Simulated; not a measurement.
# Sn4P4O12H4, a composed functional: a self-consistent calculation at fixed positions

Program: an electronic-structure code (development build), plane waves with its own PAW datasets. The cell is strained, with displaced atoms. It was generated, and needn't be a real material.

## Input

Lengths are in Å, energies in eV and positions fractional. Keys for the starting density, mixing and convergence are left out.

```yaml
crystal:
  lattice:
    - [4.58217, -0.126867, 4.283273]
    - [3.628695, -6.343747, 0.012686]
    - [4.359515, -0.314144, -8.143783]
  atoms:
    - { symbol: Sn, position: [0.754571, 0.268277, 0.418146] }
    - { symbol: Sn, position: [0.759327, 0.274714, 0.912919] }
    - { symbol: Sn, position: [0.02176, 0.733339, 0.29458] }
    - { symbol: Sn, position: [0.02079, 0.734814, 0.800662] }
    - { symbol: P, position: [0.365739, 0.276941, 0.124553] }
    - { symbol: P, position: [0.371497, 0.274188, 0.630202] }
    - { symbol: P, position: [0.651494, 0.720124, 0.022453] }
    - { symbol: P, position: [0.645433, 0.724501, 0.517205] }
    - { symbol: O, position: [0.600114, 0.155826, 0.088858] }
    - { symbol: O, position: [0.590358, 0.162677, 0.591698] }
    - { symbol: O, position: [0.75912, 0.837356, 0.415717] }
    - { symbol: O, position: [0.757232, 0.837651, 0.918855] }
    - { symbol: O, position: [0.147977, 0.437789, 0.49118] }
    - { symbol: O, position: [0.146097, 0.434856, 0.98544] }
    - { symbol: O, position: [0.578191, 0.563389, 0.450669] }
    - { symbol: O, position: [0.584093, 0.560491, 0.955626] }
    - { symbol: O, position: [0.413634, 0.383854, 0.245148] }
    - { symbol: O, position: [0.413018, 0.385046, 0.747686] }
    - { symbol: O, position: [0.798695, 0.61612, 0.187962] }
    - { symbol: O, position: [0.796788, 0.612872, 0.689423] }
    - { symbol: H, position: [0.258781, 0.145823, 0.187889] }
    - { symbol: H, position: [0.270098, 0.144406, 0.689504] }
    - { symbol: H, position: [0.411367, 0.862903, 0.013757] }
    - { symbol: H, position: [0.41013, 0.855313, 0.51131] }
kpoints:
  mp_grid: { grid: [4, 3, 3], shift: [0.5, 0.0, 0.0] }
magnetization:
  spin_polarized: false
scf:
  occupations: { method: fermi_dirac }
  lower_state_search: "off"
hamiltonian:
  pseudopotentials: { kind: paw }
  xc: { exchange: { rpbe: 0.66, slater: 0.34 }, correlation: pbe }
basis:
  ecutwfc: 420
```

## Result

- Free energy: -33621.7393 eV per cell, -1400.9058 eV per atom (its zero depends on the PAW datasets)
- Energy extrapolated to zero smearing: -33621.7393 eV per cell
- Valence electrons: 152
- k-points at the start of the run: 18
- Spin: not polarised

Electrons near each atom are the smooth valence density's integral over a sphere (radii in Å: Sn 1.40, P 1.39, O 0.95, H 0.66). The spheres may overlap, only waves up to 11 Å⁻¹ are summed, and the values aren't ionic charges.

| Atom | Electrons |
|---|---|
| Sn 1 | 12.26 |
| Sn 2 | 12.25 |
| Sn 3 | 12.20 |
| Sn 4 | 12.20 |
| P 5 | 9.17 |
| P 6 | 9.57 |
| P 7 | 9.24 |
| P 8 | 8.84 |
| O 9 | 5.82 |
| O 10 | 5.92 |
| O 11 | 5.83 |
| O 12 | 5.85 |
| O 13 | 6.04 |
| O 14 | 6.07 |
| O 15 | 5.82 |
| O 16 | 5.83 |
| O 17 | 5.91 |
| O 18 | 5.92 |
| O 19 | 6.10 |
| O 20 | 6.01 |
| H 21 | 0.74 |
| H 22 | 0.77 |
| H 23 | 0.75 |
| H 24 | 0.77 |

Long-wave Fourier components of the smooth valence density, as its integral over the cell times exp(-iG·r), in electrons:

| h k l | d, Å | Re | Im |
|---|---|---|---|
| 0 0 1 | 8.177 | 0.64 | 0.23 |
| 0 1 1 | 6.302 | 0.76 | 0.10 |
| 0 1 0 | 6.183 | -31.5 | -0.02 |
| 1 0 -1 | 5.594 | 0.86 | 0.29 |
| 1 1 0 | 5.566 | -5.17 | 35.5 |
| 1 0 0 | 5.317 | -4.57 | 35.9 |
| 1 1 -1 | 4.725 | -0.83 | -0.35 |
| 1 1 1 | 4.487 | -0.23 | -0.20 |
| 0 1 2 | 4.299 | -10.6 | -21.8 |
| 0 1 -1 | 4.187 | -1.20 | 0.78 |
| 1 0 -2 | 4.136 | 0.48 | -0.44 |
| 0 0 2 | 4.088 | 9.32 | 19.9 |
| 1 0 1 | 3.815 | 0.84 | 0.31 |
| 1 -1 -1 | 3.741 | -0.09 | 0.05 |

This state isn't known to be the ground state.
